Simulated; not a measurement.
# Ag6Se4Rb2, a composed functional: a self-consistent calculation at fixed positions

Program: an electronic-structure code (development build), plane waves with its own PAW datasets. The cell is disordered. It was generated, and needn't be a real material.

## Input

Lengths are in Å, energies in eV and positions fractional. Keys for the starting density, mixing and convergence are left out.

```yaml
crystal:
  lattice:
    - [6.705962, 1.084717, -0.009507]
    - [0.972134, 7.548189, 0.188945]
    - [0.533902, 0.7603, 6.088727]
  atoms:
    - { symbol: Ag, position: [0.846107, 0.003472, 0.863542] }
    - { symbol: Ag, position: [0.981751, 0.223669, 0.49902] }
    - { symbol: Se, position: [0.004466, 0.954367, 0.257587] }
    - { symbol: Se, position: [0.368529, 0.275059, 0.437517] }
    - { symbol: Ag, position: [0.164461, 0.704358, 0.726816] }
    - { symbol: Ag, position: [0.064796, 0.586602, 0.345974] }
    - { symbol: Ag, position: [0.533215, 0.993039, 0.202885] }
    - { symbol: Ag, position: [0.530339, 0.335118, 0.910028] }
    - { symbol: Se, position: [0.36912, 0.724127, 0.135988] }
    - { symbol: Se, position: [0.641615, 0.446464, 0.308888] }
    - { symbol: Rb, position: [0.64671, 0.716786, 0.670662] }
    - { symbol: Rb, position: [0.043866, 0.328574, 0.97151] }
kpoints:
  mp_grid: { grid: [3, 3, 3], shift: [0.5, 0.5, 0.0] }
magnetization:
  spin_polarized: false
scf:
  occupations: { method: gaussian, width: 0.0313 }
  lower_state_search: "off"
hamiltonian:
  pseudopotentials: { kind: paw }
  xc: { exchange: b88, correlation: lda }
basis:
  ecutwfc: 420
```

## Result

- Free energy: -74690.4568 eV per cell, -6224.2047 eV per atom (its zero depends on the PAW datasets)
- Energy extrapolated to zero smearing: -74690.4546 eV per cell
- Valence electrons: 196
- k-points at the start of the run: 14
- Spin: not polarised

Electrons near each atom are the smooth valence density's integral over a sphere (radii in Å: Ag 1.40, Se 1.40, Rb 1.40). The spheres may overlap, only waves up to 11 Å⁻¹ are summed, and the values aren't ionic charges.

| Atom | Electrons |
|---|---|
| Ag 1 | 18.06 |
| Ag 2 | 18.08 |
| Se 3 | 14.99 |
| Se 4 | 14.98 |
| Ag 5 | 17.99 |
| Ag 6 | 18.06 |
| Ag 7 | 18.01 |
| Ag 8 | 17.96 |
| Se 9 | 15.00 |
| Se 10 | 15.03 |
| Rb 11 | 7.52 |
| Rb 12 | 7.55 |

Long-wave Fourier components of the smooth valence density, as its integral over the cell times exp(-iG·r), in electrons:

| h k l | d, Å | Re | Im |
|---|---|---|---|
| 0 1 0 | 7.232 | -0.56 | -6.15 |
| 1 0 0 | 6.500 | 6.02 | -5.25 |
| 0 0 1 | 6.070 | -4.81 | -28.1 |
| 1 1 0 | 5.663 | 30.2 | 28.0 |
| 0 1 1 | 4.992 | 16.5 | 10.3 |
| 1 0 1 | 4.581 | -30.2 | 22.4 |
| 1 1 1 | 4.516 | 3.17 | 23.5 |
| 0 1 -1 | 4.369 | 15.7 | 12.2 |
| 1 0 -1 | 4.305 | -18.4 | -1.11 |
| 1 -1 0 | 4.288 | -6.86 | 6.65 |
| 1 1 -1 | 3.846 | 30.3 | -1.57 |
| 0 2 0 | 3.616 | -8.14 | 4.36 |
| 1 2 0 | 3.605 | -8.67 | 13.8 |
| 1 -1 -1 | 3.568 | 3.73 | -4.15 |

This state isn't known to be the ground state.
